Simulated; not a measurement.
# AlAu2Sc, PBEsol: a self-consistent calculation at fixed positions

Program: an electronic-structure code (development build), plane waves with its own PAW datasets. The cell is a known structure type with other elements put in, at an estimated volume. It was generated, and needn't be a real material.

## Input

Lengths are in Å, energies in eV and positions fractional. Keys for the starting density, mixing and convergence are left out.

```yaml
crystal:
  lattice:
    - [0.0, 3.226525, 3.226525]
    - [3.226525, 0.0, 3.226525]
    - [3.226525, 3.226525, 0.0]
  atoms:
    - { symbol: Al, position: [0.0, 0.0, 0.0] }
    - { symbol: Au, position: [0.25, 0.25, 0.25] }
    - { symbol: Au, position: [0.75, 0.75, 0.75] }
    - { symbol: Sc, position: [0.5, 0.5, 0.5] }
kpoints:
  mp_grid: { grid: [5, 5, 5], shift: [0.0, 0.0, 0.0] }
magnetization:
  spin_polarized: false
scf:
  occupations: { method: gaussian, width: 0.0586 }
  lower_state_search: "off"
hamiltonian:
  pseudopotentials: { kind: paw }
  xc: pbesol
basis:
  ecutwfc: 420
```

## Result

- Free energy: -28653.0698 eV per cell, -7163.2675 eV per atom (its zero depends on the PAW datasets)
- Energy extrapolated to zero smearing: -28653.0678 eV per cell
- Valence electrons: 52
- k-points at the start of the run: 10
- Spin: not polarised

Electrons near each atom are the smooth valence density's integral over a sphere (radii in Å: Al 1.40, Au 1.40, Sc 1.40). The spheres may overlap, only waves up to 11 Å⁻¹ are summed, and the values aren't ionic charges.

| Atom | Electrons |
|---|---|
| Al 1 | 2.10 |
| Au 2 | 18.01 |
| Au 3 | 18.01 |
| Sc 4 | 9.75 |

Long-wave Fourier components of the smooth valence density, as its integral over the cell times exp(-iG·r), in electrons:

| h k l | d, Å | Re | Im |
|---|---|---|---|
| 0 0 1 | 3.726 | -6.46 | 0.00 |
| 0 1 0 | 3.726 | -6.46 | 0.00 |
| 1 0 0 | 3.726 | -6.46 | 0.00 |
| 1 1 1 | 3.726 | -6.46 | 0.00 |
| 0 1 1 | 3.227 | -17.5 | 0.00 |
| 1 0 1 | 3.227 | -17.5 | 0.00 |
| 1 1 0 | 3.227 | -17.5 | 0.00 |
| 0 1 -1 | 2.281 | 21.9 | 0.00 |
| 1 0 -1 | 2.281 | 21.9 | 0.00 |
| 1 1 2 | 2.281 | 21.9 | 0.00 |
| 1 2 1 | 2.281 | 21.9 | 0.00 |
| 1 -1 0 | 2.281 | 21.9 | 0.00 |
| 2 1 1 | 2.281 | 21.9 | 0.00 |
| 0 1 2 | 1.946 | -4.05 | 0.00 |

This state isn't known to be the ground state.
